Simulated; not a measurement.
# Sm6Yb2, r2SCAN +U: a self-consistent calculation at fixed positions

Program: an electronic-structure code (development build), plane waves with its own PAW datasets. The cell is a known structure type with other elements put in, at an estimated volume. It was generated, and needn't be a real material.

## Input

Lengths are in Å, energies in eV and positions fractional. Keys for the starting density, mixing and convergence are left out.

```yaml
crystal:
  lattice:
    - [4.7901307, 0.0, 4.7901307]
    - [0.0, 4.7901307, 0.0]
    - [4.7901307, 0.0, -4.7901307]
  atoms:
    - { symbol: Sm, position: [0.25, 0.5, 0.75], spin: 5.0 }
    - { symbol: Sm, position: [0.75, 0.5, 0.25], spin: 5.0 }
    - { symbol: Sm, position: [0.0, 0.0, 0.5], spin: 5.0 }
    - { symbol: Sm, position: [0.5, 0.0, 0.0], spin: 5.0 }
    - { symbol: Sm, position: [0.25, 0.5, 0.25], spin: 5.0 }
    - { symbol: Sm, position: [0.75, 0.5, 0.75], spin: 5.0 }
    - { symbol: Yb, position: [0.0, 0.0, 0.0], spin: 1.0 }
    - { symbol: Yb, position: [0.5, 0.0, 0.5], spin: 1.0 }
kpoints:
  mp_grid: { grid: [3, 4, 3], shift: [0.5, 0.0, 0.5] }
magnetization:
  spin_polarized: true
scf:
  occupations: { method: gaussian, width: 0.0329 }
hamiltonian:
  pseudopotentials: { kind: paw }
  xc: r2scan
  hubbard:
    projectors: all-electron-ortho-atomic
    sites:
      - { species: Sm, l: f, u_eff: 6.61 }
      - { species: Yb, l: f, u_eff: 5.29 }
basis:
  ecutwfc: 500
```

## Result

- Free energy: -77152.7528 eV per cell, -9644.0941 eV per atom (its zero depends on the PAW datasets)
- Energy extrapolated to zero smearing: -77152.7520 eV per cell
- Valence electrons: 144
- k-points at the start of the run: 19 (the crystal's symmetry wasn't imposed)
- Spin: collinear
- Total spin moment of the cell: about 40.2 μB

Electrons near each atom are the smooth valence density's integral over a sphere (radii in Å: Sm 1.40, Yb 1.40). The spheres may overlap, only waves up to 11 Å⁻¹ are summed, and the values aren't ionic charges. The spin moments are the program's own, from other spheres that don't overlap.

| Atom | Electrons | Spin moment, μB |
|---|---|---|
| Sm 1 | 14.05 | 6.25 |
| Sm 2 | 14.05 | 6.25 |
| Sm 3 | 14.05 | 6.29 |
| Sm 4 | 14.05 | 6.29 |
| Sm 5 | 14.05 | 6.25 |
| Sm 6 | 14.05 | 6.25 |
| Yb 7 | 22.29 | 0.13 |
| Yb 8 | 22.29 | 0.13 |

Long-wave Fourier components of the smooth valence density, as its integral over the cell times exp(-iG·r), in electrons:

| h k l | d, Å | Re | Im |
|---|---|---|---|
| 0 1 0 | 4.790 | 16.1 | 0.00 |
| 1 0 1 | 4.790 | 16.1 | 0.00 |
| 1 0 -1 | 4.790 | 16.1 | 0.00 |
| 0 0 2 | 3.387 | 15.6 | 0.00 |
| 1 1 1 | 3.387 | 15.6 | 0.00 |
| 1 1 -1 | 3.387 | 15.6 | 0.00 |
| 1 -1 1 | 3.387 | 15.6 | 0.00 |
| 1 -1 -1 | 3.387 | 15.5 | 0.00 |
| 2 0 0 | 3.387 | 15.6 | 0.00 |
| 0 1 2 | 2.766 | 80.0 | 0.00 |
| 0 1 -2 | 2.766 | 80.0 | 0.00 |
| 2 1 0 | 2.766 | 80.0 | 0.00 |
| 2 -1 0 | 2.766 | 80.0 | 0.00 |
| 0 2 0 | 2.395 | 70.0 | 0.00 |

This state isn't known to be the ground state. An open f shell has many self-consistent states, and a run often ends in a higher one.
